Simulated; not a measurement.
# CrRb2F6, a composed functional: a self-consistent calculation at fixed positions

Program: an electronic-structure code (development build), plane waves with its own PAW datasets. The cell is strained, with displaced atoms. It was generated, and needn't be a real material.

## Input

Lengths are in Å, energies in eV and positions fractional. Keys for the starting density, mixing and convergence are left out.

```yaml
crystal:
  lattice:
    - [0.026759, 4.340298, 4.298047]
    - [4.264469, 0.045888, 4.278917]
    - [4.235584, 4.292284, 0.074773]
  atoms:
    - { symbol: Cr, position: [0.993822, 0.025777, 0.991901] }
    - { symbol: Rb, position: [0.231275, 0.207456, 0.269975] }
    - { symbol: Rb, position: [0.74008, 0.768401, 0.76628] }
    - { symbol: F, position: [0.781435, 0.230732, 0.192186] }
    - { symbol: F, position: [0.247409, 0.810219, 0.16701] }
    - { symbol: F, position: [0.200435, 0.795111, 0.775568] }
    - { symbol: F, position: [0.78594, 0.220682, 0.774516] }
    - { symbol: F, position: [0.197132, 0.197736, 0.797907] }
    - { symbol: F, position: [0.787062, 0.807383, 0.167471] }
kpoints:
  mp_grid: { grid: [4, 4, 4], shift: [0.0, 0.0, 0.5] }
magnetization:
  spin_polarized: false
scf:
  occupations: { method: fermi_dirac, width: 0.0757 }
  lower_state_search: "off"
hamiltonian:
  pseudopotentials: { kind: paw }
  xc: { exchange: rpw86, correlation: pbe }
basis:
  ecutwfc: 420
```

## Result

- Free energy: -14906.3660 eV per cell, -1656.2629 eV per atom (its zero depends on the PAW datasets)
- Energy extrapolated to zero smearing: -14906.2294 eV per cell
- Valence electrons: 74
- k-points at the start of the run: 32
- Spin: not polarised

Electrons near each atom are the smooth valence density's integral over a sphere (radii in Å: Cr 1.40, Rb 1.40, F 0.96). The spheres may overlap, only waves up to 11 Å⁻¹ are summed, and the values aren't ionic charges.

| Atom | Electrons |
|---|---|
| Cr 1 | 16.36 |
| Rb 2 | 7.45 |
| Rb 3 | 7.46 |
| F 4 | 6.76 |
| F 5 | 6.72 |
| F 6 | 6.71 |
| F 7 | 6.72 |
| F 8 | 6.85 |
| F 9 | 6.72 |

Long-wave Fourier components of the smooth valence density, as the integral over the cell of the density times exp(-iG·r), in electrons:

| h k l | d, Å | Re | Im |
|---|---|---|---|
| 1 1 1 | 4.976 | 16.5 | -0.24 |
| 1 0 0 | 4.934 | 20.2 | 0.68 |
| 0 1 0 | 4.905 | 24.2 | -2.13 |
| 0 0 1 | 4.861 | 23.9 | 2.27 |
| 1 0 1 | 4.293 | 12.5 | 4.32 |
| 1 1 0 | 4.250 | 14.2 | -6.34 |
| 0 1 1 | 4.236 | 13.0 | 1.26 |
| 2 1 1 | 3.054 | 8.38 | 1.81 |
| 1 2 1 | 3.020 | 8.20 | -3.53 |
| 1 -1 0 | 3.016 | 8.29 | 1.39 |
| 1 1 2 | 3.014 | 8.70 | -1.33 |
| 0 1 -1 | 2.987 | 11.2 | 1.10 |
| 1 0 -1 | 2.981 | 9.59 | -0.57 |
| 2 1 2 | 2.601 | 6.76 | 0.64 |

This state isn't known to be the ground state. Spin polarisation was switched off, and a magnetic state may lie much lower.
